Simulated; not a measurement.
# PtSbZn, a composed functional: a self-consistent calculation at fixed positions

Program: an electronic-structure code (development build), plane waves with its own PAW datasets. The cell is a known structure type with other elements put in, then strained and with its atoms displaced. It was generated, and needn't be a real material.

## Input

Lengths are in Å, energies in eV and positions fractional. Keys for the starting density, mixing and convergence are left out.

```yaml
crystal:
  lattice:
    - [0.03711, 3.029643, 3.104858]
    - [3.25896, -0.078632, 3.220601]
    - [3.216237, 3.102663, -0.03591]
  atoms:
    - { symbol: Pt, position: [0.263362, 0.214917, 0.234971] }
    - { symbol: Sb, position: [0.104558, 0.982273, 0.894721] }
    - { symbol: Zn, position: [0.509961, 0.544942, 0.504729] }
kpoints:
  mp_grid: { grid: [5, 5, 5], shift: [0.5, 0.5, 0.0] }
magnetization:
  spin_polarized: false
scf:
  occupations: { method: fermi_dirac }
  lower_state_search: "off"
hamiltonian:
  pseudopotentials: { kind: paw }
  xc: { exchange: slater, correlation: pbe }
basis:
  ecutwfc: 420
```

## Result

- Free energy: -21645.0023 eV per cell, -7215.0008 eV per atom (its zero depends on the PAW datasets)
- Energy extrapolated to zero smearing: -21644.9844 eV per cell
- Valence electrons: 45
- k-points at the start of the run: 63
- Spin: not polarised

Electrons near each atom are the smooth valence density's integral over a sphere (radii in Å: Pt 1.40, Sb 1.40, Zn 1.40). The spheres may overlap, only waves up to 11 Å⁻¹ are summed, and the values aren't ionic charges.

| Atom | Electrons |
|---|---|
| Pt 1 | 17.09 |
| Sb 2 | 13.19 |
| Zn 3 | 11.24 |

Long-wave Fourier components of the smooth valence density, as its integral over the cell times exp(-iG·r), in electrons:

| h k l | d, Å | Re | Im |
|---|---|---|---|
| 0 1 0 | 3.748 | 4.16 | -8.80 |
| 0 0 1 | 3.684 | -0.03 | -6.15 |
| 1 1 1 | 3.624 | -1.41 | 16.8 |
| 1 0 0 | 3.569 | -2.20 | -17.9 |
| 0 1 1 | 3.218 | 3.97 | 0.24 |
| 1 1 0 | 3.177 | 4.74 | -9.29 |
| 1 0 1 | 3.103 | 6.39 | -0.85 |
| 1 2 1 | 2.290 | 19.2 | 0.64 |
| 0 1 -1 | 2.275 | 20.2 | -4.24 |
| 1 -1 0 | 2.235 | 18.7 | -5.40 |
| 1 0 -1 | 2.233 | 16.0 | -7.94 |
| 1 1 2 | 2.233 | 18.2 | 4.25 |
| 2 1 1 | 2.168 | 18.9 | -5.17 |
| 0 2 1 | 1.955 | -4.59 | 13.1 |

This state isn't known to be the ground state.
